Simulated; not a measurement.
# Cd2Rh4O8, a composed functional: a self-consistent calculation at fixed positions

Program: an electronic-structure code (development build), plane waves with its own PAW datasets. The cell is a slab in vacuum. It was generated, and needn't be a real material.

## Input

Lengths are in Å, energies in eV and positions fractional. Keys for the starting density, mixing and convergence are left out.

```yaml
crystal:
  lattice:
    - [6.366751, 0.0, 0.0]
    - [3.507879, -5.367351, 0.0]
    - [0.0, 0.0, 21.44315272]
  atoms:
    - { symbol: Cd, position: [0.191149, 0.215294, 0.5474124] }
    - { symbol: Cd, position: [0.492874, 0.547982, 0.60360307] }
    - { symbol: Rh, position: [0.711682, 0.725306, 0.45366409] }
    - { symbol: Rh, position: [0.212697, 0.710925, 0.45067099] }
    - { symbol: Rh, position: [0.711173, 0.231331, 0.45302129] }
    - { symbol: Rh, position: [0.854205, 0.869212, 0.57515798] }
    - { symbol: O, position: [0.432134, 0.398016, 0.39849615] }
    - { symbol: O, position: [0.576638, 0.009022, 0.50889682] }
    - { symbol: O, position: [0.418671, 0.845065, 0.39639694] }
    - { symbol: O, position: [0.879188, 0.882718, 0.41105758] }
    - { symbol: O, position: [0.855102, 0.389272, 0.39829588] }
    - { symbol: O, position: [0.023683, 0.018364, 0.51181334] }
    - { symbol: O, position: [0.550297, 0.53922, 0.49762025] }
    - { symbol: O, position: [0.99268, 0.581753, 0.51325871] }
kpoints:
  mp_grid: { grid: [4, 4, 1], shift: [0.5, 0.5, 0.0] }
magnetization:
  spin_polarized: false
scf:
  occupations: { method: fermi_dirac }
  lower_state_search: "off"
hamiltonian:
  pseudopotentials: { kind: paw }
  xc: { exchange: slater, correlation: none }
efield:
  axis: 3
  dipole_correction: true
basis:
  ecutwfc: 420
```

## Result

- Free energy: -44938.9678 eV per cell, -3209.9263 eV per atom (its zero depends on the PAW datasets)
- Energy extrapolated to zero smearing: -44938.7116 eV per cell
- Valence electrons: 156
- k-points at the start of the run: 8
- Spin: not polarised

Electrons near each atom are the smooth valence density's integral over a sphere (radii in Å: Cd 1.40, Rh 1.40, O 0.95). The spheres may overlap, only waves up to 11 Å⁻¹ are summed, and the values aren't ionic charges.

| Atom | Electrons |
|---|---|
| Cd 1 | 18.71 |
| Cd 2 | 18.54 |
| Rh 3 | 16.61 |
| Rh 4 | 16.29 |
| Rh 5 | 16.64 |
| Rh 6 | 15.99 |
| O 7 | 5.44 |
| O 8 | 5.58 |
| O 9 | 5.32 |
| O 10 | 5.53 |
| O 11 | 5.32 |
| O 12 | 5.52 |
| O 13 | 5.63 |
| O 14 | 5.59 |

Long-wave Fourier components of the smooth valence density, as its integral over the cell times exp(-iG·r), in electrons:

| h k l | d, Å | Re | Im |
|---|---|---|---|
| 0 0 1 | 21.443 | -141 | -2.21 |
| 0 0 2 | 10.722 | 101 | 4.82 |
| 0 0 3 | 7.148 | -51.4 | -7.63 |
| 1 1 0 | 5.619 | 16.1 | 6.69 |
| 1 1 1 | 5.436 | -12.6 | -7.54 |
| 1 1 -1 | 5.436 | -12.0 | -5.44 |
| 0 1 0 | 5.367 | -7.64 | 17.1 |
| 0 0 4 | 5.361 | 6.79 | 9.96 |
| 1 0 0 | 5.330 | -7.40 | 15.0 |
| 0 1 1 | 5.207 | 6.45 | -16.5 |
| 0 1 -1 | 5.207 | 3.20 | -12.9 |
| 1 0 1 | 5.172 | 9.49 | -14.9 |
| 1 0 -1 | 5.172 | -0.96 | -12.3 |
| 1 1 2 | 4.977 | 2.68 | 10.2 |

This state isn't known to be the ground state.
